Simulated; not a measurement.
# Ba3OBr, PBE: a self-consistent calculation at fixed positions

Program: an electronic-structure code (development build), plane waves with its own PAW datasets. The cell is a known structure type with other elements put in, at an estimated volume. It was generated, and needn't be a real material.

## Input

Lengths are in Å, energies in eV and positions fractional. Keys for the starting density, mixing and convergence are left out.

```yaml
crystal:
  lattice:
    - [5.24344, 0.0, 0.0]
    - [0.0, 5.24344, 0.0]
    - [0.0, 0.0, 5.24344]
  atoms:
    - { symbol: Ba, position: [0.5, 0.0, 0.5] }
    - { symbol: Ba, position: [0.0, 0.5, 0.5] }
    - { symbol: Ba, position: [0.5, 0.5, 0.0] }
    - { symbol: O, position: [0.5, 0.5, 0.5] }
    - { symbol: Br, position: [0.0, 0.0, 0.0] }
kpoints:
  mp_grid: { grid: [4, 4, 4], shift: [0.5, 0.5, 0.5] }
magnetization:
  spin_polarized: false
scf:
  occupations: { method: fermi_dirac }
  lower_state_search: "off"
hamiltonian:
  pseudopotentials: { kind: paw }
  xc: pbe
basis:
  ecutwfc: 420
```

## Result

- Free energy: -21203.0274 eV per cell, -4240.6055 eV per atom (its zero depends on the PAW datasets)
- Energy extrapolated to zero smearing: -21202.9297 eV per cell
- Valence electrons: 43
- k-points at the start of the run: 4
- Spin: not polarised

Electrons near each atom are the smooth valence density's integral over a sphere (radii in Å: Ba 1.40, O 0.95, Br 1.40). The spheres may overlap, only waves up to 11 Å⁻¹ are summed, and the values aren't ionic charges.

| Atom | Electrons |
|---|---|
| Ba 1 | 7.50 |
| Ba 2 | 7.50 |
| Ba 3 | 7.50 |
| O 4 | 5.65 |
| Br 5 | 6.03 |

Long-wave Fourier components of the smooth valence density, as its integral over the cell times exp(-iG·r), in electrons:

| h k l | d, Å | Re | Im |
|---|---|---|---|
| 0 0 1 | 5.243 | -7.12 | 0.00 |
| 0 1 0 | 5.243 | -7.12 | 0.00 |
| 1 0 0 | 5.243 | -7.12 | 0.00 |
| 0 1 1 | 3.708 | 4.29 | 0.00 |
| 0 1 -1 | 3.708 | 4.29 | 0.00 |
| 1 0 1 | 3.708 | 4.29 | 0.00 |
| 1 0 -1 | 3.708 | 4.29 | 0.00 |
| 1 1 0 | 3.708 | 4.29 | 0.00 |
| 1 -1 0 | 3.708 | 4.29 | 0.00 |
| 1 1 1 | 3.027 | 8.67 | 0.00 |
| 1 1 -1 | 3.027 | 8.67 | 0.00 |
| 1 -1 1 | 3.027 | 8.67 | 0.00 |
| 1 -1 -1 | 3.027 | 8.67 | 0.00 |
| 0 0 2 | 2.622 | 14.0 | 0.00 |

This state isn't known to be the ground state.
